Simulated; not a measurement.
# Rh6La8, a composed functional: a self-consistent calculation at fixed positions

Program: an electronic-structure code (development build), plane waves with its own PAW datasets. The cell matches entry 1541074 of the Crystallography Open Database, at 1.041 times its volume per atom.

## Input

Lengths are in Å, energies in eV and positions fractional. Keys for the starting density, mixing and convergence are left out.

```yaml
crystal:
  lattice:
    - [-4.540774, 4.540774, 4.540774]
    - [4.540774, -4.540774, 4.540774]
    - [4.540774, 4.540774, -4.540774]
  atoms:
    - { symbol: Rh, position: [0.25, 0.625, 0.375] }
    - { symbol: Rh, position: [0.375, 0.25, 0.625] }
    - { symbol: Rh, position: [0.75, 0.875, 0.125] }
    - { symbol: Rh, position: [0.125, 0.75, 0.875] }
    - { symbol: Rh, position: [0.625, 0.375, 0.25] }
    - { symbol: Rh, position: [0.875, 0.125, 0.75] }
    - { symbol: La, position: [0.114, 0.114, 0.114] }
    - { symbol: La, position: [0.886, 0.5, 0.0] }
    - { symbol: La, position: [0.5, 0.0, 0.386] }
    - { symbol: La, position: [0.0, 0.886, 0.5] }
    - { symbol: La, position: [0.386, 0.5, 0.0] }
    - { symbol: La, position: [0.614, 0.614, 0.614] }
    - { symbol: La, position: [0.0, 0.386, 0.5] }
    - { symbol: La, position: [0.5, 0.0, 0.886] }
kpoints:
  mp_grid: { grid: [3, 3, 3], shift: [0.0, 0.0, 0.0] }
magnetization:
  spin_polarized: false
scf:
  occupations: { method: fermi_dirac }
  lower_state_search: "off"
hamiltonian:
  pseudopotentials: { kind: paw }
  xc: { exchange: pbe, correlation: lyp }
basis:
  ecutwfc: 420
```

## Result

- Free energy: -88367.9849 eV per cell, -6311.9989 eV per atom (its zero depends on the PAW datasets)
- Energy extrapolated to zero smearing: -88367.8244 eV per cell
- Valence electrons: 190
- k-points at the start of the run: 4
- Spin: not polarised

Electrons near each atom are the smooth valence density's integral over a sphere (radii in Å: Rh 1.40, La 1.40). The spheres may overlap, only waves up to 11 Å⁻¹ are summed, and the values aren't ionic charges.

| Atom | Electrons |
|---|---|
| Rh 1 | 16.30 |
| Rh 2 | 16.30 |
| Rh 3 | 16.30 |
| Rh 4 | 16.30 |
| Rh 5 | 16.30 |
| Rh 6 | 16.30 |
| La 7 | 8.30 |
| La 8 | 8.30 |
| La 9 | 8.30 |
| La 10 | 8.30 |
| La 11 | 8.30 |
| La 12 | 8.30 |
| La 13 | 8.30 |
| La 14 | 8.30 |

Long-wave Fourier components of the smooth valence density, as its integral over the cell times exp(-iG·r), in electrons:

| h k l | d, Å | Re | Im |
|---|---|---|---|
| 1 0 -2 | 3.708 | -15.7 | -24.8 |
| 1 -2 0 | 3.708 | 15.7 | 24.8 |
| 2 0 -1 | 3.708 | 15.7 | -24.8 |
| 2 -1 -1 | 3.708 | -15.7 | 24.8 |
| 0 1 1 | 3.708 | 15.7 | 24.8 |
| 0 1 -2 | 3.708 | 15.7 | 24.8 |
| 0 2 -1 | 3.708 | -15.7 | 24.8 |
| 1 0 1 | 3.708 | 15.7 | 24.8 |
| 1 1 0 | 3.708 | 15.7 | 24.8 |
| 1 1 -2 | 3.708 | -15.7 | -24.8 |
| 1 -2 1 | 3.708 | -15.7 | -24.8 |
| 2 -1 0 | 3.708 | -15.7 | 24.8 |
| 2 0 -2 | 3.211 | -2.30 | 0.00 |
| 2 -2 0 | 3.211 | -2.30 | 0.00 |

This state isn't known to be the ground state.
